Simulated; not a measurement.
# SrN, PBE: a self-consistent calculation at fixed positions

Program: an electronic-structure code (development build), plane waves with its own PAW datasets. The cell is a known structure type with other elements put in, at an estimated volume. It was generated, and needn't be a real material.

## Input

Lengths are in Å, energies in eV and positions fractional. Keys for the starting density, mixing and convergence are left out.

```yaml
crystal:
  lattice:
    - [0.0, 2.472868, 2.472868]
    - [2.472868, 0.0, 2.472868]
    - [2.472868, 2.472868, 0.0]
  atoms:
    - { symbol: Sr, position: [0.0, 0.0, 0.0] }
    - { symbol: "N", position: [0.5, 0.5, 0.5] }
kpoints:
  mp_grid: { grid: [6, 6, 6], shift: [0.0, 0.0, 0.0] }
magnetization:
  spin_polarized: false
scf:
  occupations: { method: fermi_dirac }
  lower_state_search: "off"
hamiltonian:
  pseudopotentials: { kind: paw }
  xc: pbe
basis:
  ecutwfc: 420
```

## Result

- Free energy: -3927.7819 eV per cell, -1963.8910 eV per atom (its zero depends on the PAW datasets)
- Energy extrapolated to zero smearing: -3927.7278 eV per cell
- Valence electrons: 15
- k-points at the start of the run: 16
- Spin: not polarised

Electrons near each atom are the smooth valence density's integral over a sphere (radii in Å: Sr 1.40, N 1.02). The spheres may overlap, only waves up to 11 Å⁻¹ are summed, and the values aren't ionic charges.

| Atom | Electrons |
|---|---|
| Sr 1 | 8.39 |
| N 2 | 4.71 |

Long-wave Fourier components of the smooth valence density, as the integral over the cell of the density times exp(-iG·r), in electrons:

| h k l | d, Å | Re | Im |
|---|---|---|---|
| 0 0 1 | 2.855 | 1.09 | 0.00 |
| 0 1 0 | 2.855 | 1.09 | 0.00 |
| 1 0 0 | 2.855 | 1.09 | 0.00 |
| 1 1 1 | 2.855 | 1.09 | 0.00 |
| 0 1 1 | 2.473 | 6.46 | 0.00 |
| 1 0 1 | 2.473 | 6.46 | 0.00 |
| 1 1 0 | 2.473 | 6.46 | 0.00 |
| 0 1 -1 | 1.749 | 3.03 | 0.00 |
| 1 0 -1 | 1.749 | 3.03 | 0.00 |
| 1 1 2 | 1.749 | 3.03 | 0.00 |
| 1 2 1 | 1.749 | 3.03 | 0.00 |
| 1 -1 0 | 1.749 | 3.03 | 0.00 |
| 2 1 1 | 1.749 | 3.03 | 0.00 |
| 0 1 2 | 1.491 | -0.24 | 0.00 |

This state isn't known to be the ground state.
